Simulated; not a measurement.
# Mo2As4, HSE06: a self-consistent calculation at fixed positions

Program: an electronic-structure code (development build), plane waves with its own PAW datasets. The cell is strained, with displaced atoms. It was generated, and needn't be a real material.

## Input

Lengths are in Å, energies in eV and positions fractional. Keys for the starting density, mixing and convergence are left out.

```yaml
crystal:
  lattice:
    - [0.003503, 3.120981, 0.005934]
    - [4.679238, -1.555679, 0.065764]
    - [-0.875228, 1.547597, -6.73707]
  atoms:
    - { symbol: Mo, position: [0.903474, 0.389956, 0.708074], spin: 2.0 }
    - { symbol: Mo, position: [0.1137, 0.584658, 0.283363], spin: 2.0 }
    - { symbol: As, position: [0.168881, 0.269513, 0.953113] }
    - { symbol: As, position: [0.83116, 0.757127, 0.030686] }
    - { symbol: As, position: [0.546856, 0.813932, 0.603281] }
    - { symbol: As, position: [0.393843, 0.199255, 0.37282] }
kpoints:
  mp_grid: { grid: [4, 2, 2], shift: [0, 0, 0] }
magnetization:
  spin_polarized: true
scf:
  occupations: { method: fermi_dirac, width: 0.0114 }
hamiltonian:
  pseudopotentials: { kind: paw }
  xc: hse06
basis:
  ecutwfc: 420
```

## Result

The hybrid ran on the mesh above. Its free energy and density were then corrected to a 6×4×3 mesh, by adding the change that a PBE run showed between the two meshes.

- Free energy: -29345.5332 eV per cell, -4890.9222 eV per atom (its zero depends on the PAW datasets)
- Valence electrons: 88
- k-points at the start of the run: 12
- Spin: collinear
- Total spin moment of the cell: about 0.1 μB

Electrons near each atom are the smooth valence density's integral over a sphere (radii in Å: Mo 1.40, As 1.40). The spheres may overlap, only waves up to 11 Å⁻¹ are summed, and the values aren't ionic charges. The spin moments are the program's own, from other spheres that don't overlap.

| Atom | Electrons | Spin moment, μB |
|---|---|---|
| Mo 1 | 12.98 | 0.25 |
| Mo 2 | 12.93 | 0.08 |
| As 3 | 14.57 | -0.01 |
| As 4 | 14.33 | -0.01 |
| As 5 | 14.16 | -0.03 |
| As 6 | 14.25 | -0.01 |

Long-wave Fourier components of the smooth valence density, as its integral over the cell times exp(-iG·r), in electrons:

| h k l | d, Å | Re | Im |
|---|---|---|---|
| 0 0 1 | 6.726 | 0.32 | -0.33 |
| 0 1 0 | 4.633 | -9.75 | -1.71 |
| 0 1 -1 | 4.100 | -5.53 | -0.49 |
| 0 1 1 | 3.583 | -1.63 | 0.62 |
| 0 0 2 | 3.363 | 6.07 | 1.53 |
| 0 1 -2 | 2.929 | -12.0 | 5.56 |
| 1 0 0 | 2.920 | 4.37 | -3.88 |
| 1 -1 1 | 2.913 | 3.80 | -3.00 |
| 1 -1 0 | 2.862 | 4.28 | 3.92 |
| 1 0 1 | 2.861 | 8.58 | 2.83 |
| 0 1 2 | 2.553 | 30.9 | 2.83 |
| 1 0 -1 | 2.528 | 26.9 | 1.23 |
| 1 -1 2 | 2.518 | 36.1 | 7.27 |
| 1 -1 -1 | 2.421 | 28.0 | 1.68 |

This state isn't known to be the ground state.
